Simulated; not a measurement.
# Zn4Th, r2SCAN: a self-consistent calculation at fixed positions

Program: an electronic-structure code (development build), plane waves with its own PAW datasets. The cell is strained, with displaced atoms. It was generated, and needn't be a real material.

## Input

Lengths are in Å, energies in eV and positions fractional. Keys for the starting density, mixing and convergence are left out.

```yaml
crystal:
  lattice:
    - [0.006913, 4.35342, -0.004209]
    - [4.254663, 0.006913, -0.029905]
    - [2.167037, 2.185268, -5.163449]
  atoms:
    - { symbol: Zn, position: [0.755527, 0.25681, 0.483137] }
    - { symbol: Zn, position: [0.242622, 0.722196, 0.479187] }
    - { symbol: Zn, position: [0.384315, 0.388152, 0.238033] }
    - { symbol: Zn, position: [0.626115, 0.630727, 0.751179] }
    - { symbol: Th, position: [0.976283, 0.00092, 0.003418] }
kpoints:
  mp_grid: { grid: [5, 5, 4], shift: [0.0, 0.5, 0.5] }
magnetization:
  spin_polarized: false
scf:
  occupations: { method: fermi_dirac }
  lower_state_search: "off"
hamiltonian:
  pseudopotentials: { kind: paw }
  xc: r2scan
basis:
  ecutwfc: 500
```

## Result

- Free energy: -26548.7394 eV per cell, -5309.7479 eV per atom (its zero depends on the PAW datasets)
- Energy extrapolated to zero smearing: -26548.6999 eV per cell
- Valence electrons: 60
- k-points at the start of the run: 50
- Spin: not polarised

Electrons near each atom are the smooth valence density's integral over a sphere (radii in Å: Zn 1.40, Th 1.40). The spheres may overlap, only waves up to 11 Å⁻¹ are summed, and the values aren't ionic charges.

| Atom | Electrons |
|---|---|
| Zn 1 | 11.43 |
| Zn 2 | 11.45 |
| Zn 3 | 11.59 |
| Zn 4 | 11.49 |
| Th 5 | 8.38 |

Long-wave Fourier components of the smooth valence density, as the integral over the cell of the density times exp(-iG·r), in electrons:

| h k l | d, Å | Re | Im |
|---|---|---|---|
| 0 0 1 | 5.146 | -12.1 | -2.63 |
| 1 0 1 | 4.012 | -9.03 | 0.63 |
| 1 0 0 | 4.007 | -7.37 | 1.38 |
| 0 1 1 | 3.951 | -5.74 | 0.61 |
| 0 1 0 | 3.912 | -10.2 | 0.66 |
| 1 1 1 | 3.048 | 4.18 | -3.74 |
| 1 -1 0 | 3.038 | 3.70 | 2.06 |
| 1 0 2 | 2.697 | 14.5 | 0.91 |
| 1 0 -1 | 2.692 | 12.8 | -0.15 |
| 0 1 2 | 2.689 | 11.4 | -0.70 |
| 0 1 -1 | 2.652 | 14.6 | -1.00 |
| 1 1 2 | 2.635 | 17.9 | 4.95 |
| 1 -1 -1 | 2.626 | 18.6 | -2.31 |
| 1 1 0 | 2.609 | 18.7 | 1.41 |

This state isn't known to be the ground state.
